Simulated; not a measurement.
# HfSi, a composed functional: a self-consistent calculation at fixed positions

Program: an electronic-structure code (development build), plane waves with its own PAW datasets. The cell is a known structure type with other elements put in, then strained and with its atoms displaced. It was generated, and needn't be a real material.

## Input

Lengths are in Å, energies in eV and positions fractional. Keys for the starting density, mixing and convergence are left out.

```yaml
crystal:
  lattice:
    - [0.001229, 2.503757, 2.504666]
    - [2.503511, 0.006212, 2.499683]
    - [2.508612, 2.503875, 0.001111]
  atoms:
    - { symbol: Hf, position: [0.516897, 0.490243, 0.507261] }
    - { symbol: Si, position: [0.998675, 0.004609, 0.989809] }
kpoints:
  mp_grid: { grid: [6, 6, 6], shift: [0.5, 0.5, 0.0] }
magnetization:
  spin_polarized: false
scf:
  occupations: { method: fermi_dirac, width: 0.0696 }
  lower_state_search: "off"
hamiltonian:
  pseudopotentials: { kind: paw }
  xc: { exchange: r2scan, correlation: pbe }
basis:
  ecutwfc: 500
```

## Result

- Free energy: -16370.5835 eV per cell, -8185.2917 eV per atom (its zero depends on the PAW datasets)
- Energy extrapolated to zero smearing: -16370.5819 eV per cell
- Valence electrons: 30
- k-points at the start of the run: 108
- Spin: not polarised

Electrons near each atom are the smooth valence density's integral over a sphere (radii in Å: Hf 1.40, Si 1.40). The spheres may overlap, only waves up to 11 Å⁻¹ are summed, and the values aren't ionic charges.

| Atom | Electrons |
|---|---|
| Hf 1 | 24.45 |
| Si 2 | 4.18 |

Long-wave Fourier components of the smooth valence density, as its integral over the cell times exp(-iG·r), in electrons:

| h k l | d, Å | Re | Im |
|---|---|---|---|
| 1 1 1 | 2.893 | -15.9 | 1.59 |
| 0 0 1 | 2.891 | -15.9 | 0.85 |
| 1 0 0 | 2.891 | -15.8 | 1.82 |
| 0 1 0 | 2.884 | -15.9 | -1.08 |
| 0 1 1 | 2.505 | 15.8 | 0.26 |
| 1 1 0 | 2.502 | 15.7 | -0.69 |
| 1 0 1 | 2.501 | 15.6 | -2.23 |
| 1 1 2 | 1.772 | 10.1 | -1.41 |
| 1 0 -1 | 1.772 | 10.2 | -0.62 |
| 2 1 1 | 1.771 | 10.0 | -2.02 |
| 1 2 1 | 1.769 | 10.2 | -0.30 |
| 1 -1 0 | 1.768 | 10.0 | -1.72 |
| 0 1 -1 | 1.766 | 10.1 | 1.11 |
| 0 1 2 | 1.512 | -8.21 | 0.22 |

This state isn't known to be the ground state.
